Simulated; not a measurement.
# Au2Br6Cs2, a composed functional: a self-consistent calculation at fixed positions

Program: an electronic-structure code (development build), plane waves with its own PAW datasets. The cell is strained, with displaced atoms. It was generated, and needn't be a real material.

## Input

Lengths are in Å, energies in eV and positions fractional. Keys for the starting density, mixing and convergence are left out.

```yaml
crystal:
  lattice:
    - [0.000833, 7.83664, -0.028492]
    - [7.858996, 0.000833, 0.017554]
    - [3.917124, 3.939498, -5.770908]
  atoms:
    - { symbol: Au, position: [0.004353, 0.012119, 0.017179] }
    - { symbol: Au, position: [0.516293, 0.522148, 0.962392] }
    - { symbol: Br, position: [0.209564, 0.216782, 0.998448] }
    - { symbol: Br, position: [0.258653, 0.767943, 0.973342] }
    - { symbol: Br, position: [0.795319, 0.825549, 0.957752] }
    - { symbol: Br, position: [0.794628, 0.219293, 0.987176] }
    - { symbol: Br, position: [0.688451, 0.704246, 0.577907] }
    - { symbol: Br, position: [0.288691, 0.279683, 0.44837] }
    - { symbol: Cs, position: [0.756661, 0.239655, 0.524859] }
    - { symbol: Cs, position: [0.199458, 0.710514, 0.575354] }
kpoints:
  mp_grid: { grid: [2, 2, 2], shift: [0, 0, 0] }
magnetization:
  spin_polarized: false
scf:
  occupations: { method: fermi_dirac }
hamiltonian:
  pseudopotentials: { kind: paw }
  xc:
    exchange: pbe
    correlation: pbe
    exx: { coeff: 0.26, omega: 0.16 }
basis:
  ecutwfc: 420
```

## Result

The hybrid ran on the mesh above. Its free energy and density were then corrected to a 3×3×3 mesh, by adding the change that a PBE run showed between the two meshes.

- Free energy: -54374.7103 eV per cell, -5437.4710 eV per atom (its zero depends on the PAW datasets)
- Valence electrons: 98
- k-points at the start of the run: 8
- Spin: not polarised

Electrons near each atom are the smooth valence density's integral over a sphere (radii in Å: Au 1.40, Br 1.40, Cs 1.40). The spheres may overlap, only waves up to 11 Å⁻¹ are summed, and the values aren't ionic charges.

| Atom | Electrons |
|---|---|
| Au 1 | 18.09 |
| Au 2 | 17.88 |
| Br 3 | 6.41 |
| Br 4 | 6.03 |
| Br 5 | 6.09 |
| Br 6 | 6.19 |
| Br 7 | 6.34 |
| Br 8 | 6.04 |
| Cs 9 | 6.68 |
| Cs 10 | 6.68 |

Long-wave Fourier components of the smooth valence density, as its integral over the cell times exp(-iG·r), in electrons:

| h k l | d, Å | Re | Im |
|---|---|---|---|
| 0 1 0 | 6.508 | 1.70 | 0.29 |
| 1 0 1 | 6.503 | 2.01 | -4.24 |
| 0 1 1 | 6.481 | 0.54 | -4.11 |
| 1 0 0 | 6.460 | 3.16 | 0.97 |
| 0 0 1 | 5.765 | 31.9 | 9.71 |
| 1 1 1 | 5.550 | 31.8 | -2.73 |
| 1 -1 0 | 5.548 | 31.4 | 5.27 |
| 1 -1 1 | 4.014 | 28.4 | 3.24 |
| 1 1 2 | 4.002 | 28.1 | -3.89 |
| 1 1 0 | 3.994 | 30.6 | -3.20 |
| 1 -1 -1 | 3.981 | 29.5 | 3.77 |
| 0 2 1 | 3.929 | 30.1 | -4.76 |
| 2 0 1 | 3.918 | 29.4 | -0.82 |
| 1 0 2 | 3.461 | 4.43 | -7.59 |

This state isn't known to be the ground state.
